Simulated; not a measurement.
# Pr4O4Te2, LDA: a self-consistent calculation at fixed positions

Program: an electronic-structure code (development build), plane waves with its own PAW datasets. The cell is strained, with displaced atoms. It was generated, and needn't be a real material.

## Input

Lengths are in Å, energies in eV and positions fractional. Keys for the starting density, mixing and convergence are left out.

```yaml
crystal:
  lattice:
    - [0.068691, 7.824686, -0.124217]
    - [4.10512, 0.034346, -0.057536]
    - [2.160926, 2.071785, -6.473045]
  atoms:
    - { symbol: Pr, position: [0.169865, 0.334365, 0.315752] }
    - { symbol: Pr, position: [0.668175, 0.333149, 0.319535] }
    - { symbol: Pr, position: [0.332466, 0.666687, 0.678278] }
    - { symbol: Pr, position: [0.820329, 0.660626, 0.679245] }
    - { symbol: O, position: [0.126487, 0.757776, 0.500023] }
    - { symbol: O, position: [0.629329, 0.757794, 0.498506] }
    - { symbol: O, position: [0.373346, 0.246512, 0.50088] }
    - { symbol: O, position: [0.876071, 0.245725, 0.500391] }
    - { symbol: Te, position: [0.997216, 0.992323, 0.997865] }
    - { symbol: Te, position: [0.500324, 0.991316, 0.990251] }
kpoints:
  mp_grid: { grid: [3, 5, 3], shift: [0.5, 0.5, 0.5] }
magnetization:
  spin_polarized: false
scf:
  occupations: { method: fermi_dirac }
  lower_state_search: "off"
hamiltonian:
  pseudopotentials: { kind: paw }
  xc: lda
total_charge: 1
basis:
  ecutwfc: 420
```

## Result

- Free energy: -42912.9902 eV per cell, -4291.2990 eV per atom (its zero depends on the PAW datasets)
- Energy extrapolated to zero smearing: -42912.1329 eV per cell
- Valence electrons: 107
- k-points at the start of the run: 23
- Spin: not polarised

Electrons near each atom are the smooth valence density's integral over a sphere (radii in Å: Pr 1.40, O 0.95, Te 1.40). The spheres may overlap, only waves up to 11 Å⁻¹ are summed, and the values aren't ionic charges.

| Atom | Electrons |
|---|---|
| Pr 1 | 10.44 |
| Pr 2 | 10.46 |
| Pr 3 | 10.46 |
| Pr 4 | 10.46 |
| O 5 | 5.65 |
| O 6 | 5.70 |
| O 7 | 5.67 |
| O 8 | 5.67 |
| Te 9 | 14.10 |
| Te 10 | 14.12 |

Long-wave Fourier components of the smooth valence density, as its integral over the cell times exp(-iG·r), in electrons:

| h k l | d, Å | Re | Im |
|---|---|---|---|
| 1 0 0 | 7.417 | -0.68 | 0.61 |
| 0 0 1 | 6.409 | -12.3 | 0.85 |
| 1 0 1 | 5.860 | -0.09 | -1.20 |
| 1 0 -1 | 4.229 | 0.60 | 1.04 |
| 0 1 1 | 3.940 | 5.11 | 1.73 |
| 0 1 0 | 3.877 | 8.31 | 1.06 |
| 2 0 1 | 3.773 | 7.47 | 0.60 |
| 2 0 0 | 3.708 | 6.04 | -0.13 |
| 1 1 1 | 3.642 | 0.72 | 0.00 |
| 1 -1 0 | 3.569 | 0.39 | 0.41 |
| 1 0 2 | 3.357 | 0.25 | -0.60 |
| 1 -1 -1 | 3.337 | -0.06 | 0.65 |
| 1 1 0 | 3.317 | -0.04 | -0.46 |
| 0 0 2 | 3.204 | 22.9 | 1.14 |

This state isn't known to be the ground state.
